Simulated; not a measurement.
# Bi6Au2O2, PBE: a self-consistent calculation at fixed positions

Program: an electronic-structure code (development build), plane waves with its own PAW datasets. The cell is a known structure type with other elements put in, then strained and with its atoms displaced. It was generated, and needn't be a real material.

## Input

Lengths are in Å, energies in eV and positions fractional. Keys for the starting density, mixing and convergence are left out.

```yaml
crystal:
  lattice:
    - [3.256034, 5.758135, -0.009467]
    - [-3.253884, 5.756893, 0.029547]
    - [-0.034719, 0.010317, 5.827287]
  atoms:
    - { symbol: Bi, position: [0.179572, 0.141129, 0.237492] }
    - { symbol: Bi, position: [0.832157, 0.305279, 0.748982] }
    - { symbol: Bi, position: [0.689647, 0.173077, 0.232741] }
    - { symbol: Bi, position: [0.847121, 0.833048, 0.753123] }
    - { symbol: Bi, position: [0.140776, 0.691322, 0.245136] }
    - { symbol: Bi, position: [0.329953, 0.820016, 0.751596] }
    - { symbol: Au, position: [0.66003, 0.6685, 0.231048] }
    - { symbol: Au, position: [0.310181, 0.351457, 0.744453] }
    - { symbol: O, position: [0.993123, 0.004246, 0.995622] }
    - { symbol: O, position: [0.997609, 0.00232, 0.502166] }
kpoints:
  mp_grid: { grid: [3, 3, 3], shift: [0.5, 0.5, 0.5] }
magnetization:
  spin_polarized: false
scf:
  occupations: { method: fermi_dirac }
  lower_state_search: "off"
hamiltonian:
  pseudopotentials: { kind: paw }
  xc: pbe
basis:
  ecutwfc: 420
```

## Result

- Free energy: -101804.8079 eV per cell, -10180.4808 eV per atom (its zero depends on the PAW datasets)
- Energy extrapolated to zero smearing: -101804.7291 eV per cell
- Valence electrons: 140
- k-points at the start of the run: 14
- Spin: not polarised

Electrons near each atom are the smooth valence density's integral over a sphere (radii in Å: Bi 1.40, Au 1.40, O 0.95). The spheres may overlap, only waves up to 11 Å⁻¹ are summed, and the values aren't ionic charges.

| Atom | Electrons |
|---|---|
| Bi 1 | 12.80 |
| Bi 2 | 12.87 |
| Bi 3 | 12.86 |
| Bi 4 | 12.82 |
| Bi 5 | 12.84 |
| Bi 6 | 12.80 |
| Au 7 | 17.70 |
| Au 8 | 17.70 |
| O 9 | 5.79 |
| O 10 | 5.73 |

Long-wave Fourier components of the smooth valence density, as its integral over the cell times exp(-iG·r), in electrons:

| h k l | d, Å | Re | Im |
|---|---|---|---|
| 0 0 1 | 5.827 | 4.33 | 0.44 |
| 1 1 0 | 5.758 | 13.0 | 0.34 |
| 1 0 0 | 5.668 | 11.5 | -0.30 |
| 0 1 0 | 5.666 | 9.04 | 2.15 |
| 1 1 1 | 4.103 | -10.9 | -0.90 |
| 1 1 -1 | 4.088 | 10.7 | -1.76 |
| 0 1 1 | 4.087 | 8.86 | -2.01 |
| 1 0 -1 | 4.081 | -10.2 | 0.68 |
| 1 0 1 | 4.045 | 9.04 | 3.59 |
| 0 1 -1 | 4.038 | -7.81 | 3.72 |
| 2 1 0 | 3.307 | 17.5 | 9.79 |
| 1 2 0 | 3.306 | 17.8 | -4.33 |
| 1 -1 0 | 3.255 | 17.1 | 1.75 |
| 0 0 2 | 2.913 | -59.2 | -6.31 |

This state isn't known to be the ground state.
